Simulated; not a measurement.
# Rb2Cl6Pb, PBE: a self-consistent calculation at fixed positions

Program: an electronic-structure code (development build), plane waves with its own PAW datasets. The cell is a slab in vacuum. It was generated, and needn't be a real material.

## Input

Lengths are in Å, energies in eV and positions fractional. Keys for the starting density, mixing and convergence are left out.

```yaml
crystal:
  lattice:
    - [7.315159, 0.0, 0.0]
    - [3.560037, -6.552414, 0.0]
    - [0.0, 0.0, 20.20894763]
  atoms:
    - { symbol: Rb, position: [0.521923, 0.518767, 0.57939423] }
    - { symbol: Rb, position: [0.848843, 0.869543, 0.43146796] }
    - { symbol: Cl, position: [0.007279, 0.501898, 0.57688259] }
    - { symbol: Cl, position: [0.335291, 0.353574, 0.42060577] }
    - { symbol: Cl, position: [0.34021, 0.817261, 0.43362162] }
    - { symbol: Cl, position: [0.982397, 0.066578, 0.57035829] }
    - { symbol: Cl, position: [0.489145, 0.037515, 0.56347166] }
    - { symbol: Cl, position: [0.89167, 0.290727, 0.43938996] }
    - { symbol: Pb, position: [0.143467, 0.221076, 0.50614632] }
kpoints:
  mp_grid: { grid: [3, 3, 1], shift: [0.0, 0.5, 0.0] }
magnetization:
  spin_polarized: false
scf:
  occupations: { method: fermi_dirac }
  lower_state_search: "off"
hamiltonian:
  pseudopotentials: { kind: paw }
  xc: pbe
efield:
  axis: 3
  dipole_correction: true
  amplitude: -0.189
basis:
  ecutwfc: 420
```

## Result

- Free energy: -24927.3915 eV per cell, -2769.7102 eV per atom (its zero depends on the PAW datasets)
- Energy extrapolated to zero smearing: -24927.3909 eV per cell
- Valence electrons: 74
- k-points at the start of the run: 5
- Spin: not polarised

Electrons near each atom are the smooth valence density's integral over a sphere (radii in Å: Rb 1.40, Cl 1.28, Pb 1.40). The spheres may overlap, only waves up to 11 Å⁻¹ are summed, and the values aren't ionic charges.

| Atom | Electrons |
|---|---|
| Rb 1 | 7.42 |
| Rb 2 | 7.43 |
| Cl 3 | 6.28 |
| Cl 4 | 6.13 |
| Cl 5 | 6.15 |
| Cl 6 | 6.27 |
| Cl 7 | 6.19 |
| Cl 8 | 6.41 |
| Pb 9 | 12.32 |

Long-wave Fourier components of the smooth valence density, as its integral over the cell times exp(-iG·r), in electrons:

| h k l | d, Å | Re | Im |
|---|---|---|---|
| 0 0 1 | 20.209 | -66.9 | 1.22 |
| 0 0 2 | 10.104 | 48.2 | -1.92 |
| 0 0 3 | 6.736 | -23.9 | 1.83 |
| 0 1 0 | 6.552 | 2.73 | -14.4 |
| 1 0 0 | 6.428 | 8.61 | -9.20 |
| 1 1 0 | 6.347 | -4.85 | -9.10 |
| 0 1 1 | 6.233 | -1.50 | 11.8 |
| 0 1 -1 | 6.233 | -4.72 | 15.9 |
| 1 0 1 | 6.125 | -9.46 | 8.27 |
| 1 0 -1 | 6.125 | -7.48 | 9.41 |
| 1 1 1 | 6.055 | 7.86 | 8.82 |
| 1 1 -1 | 6.055 | 2.20 | 9.45 |
| 0 1 2 | 5.498 | 1.05 | -9.08 |
| 0 1 -2 | 5.498 | 6.98 | -15.8 |

This state isn't known to be the ground state.
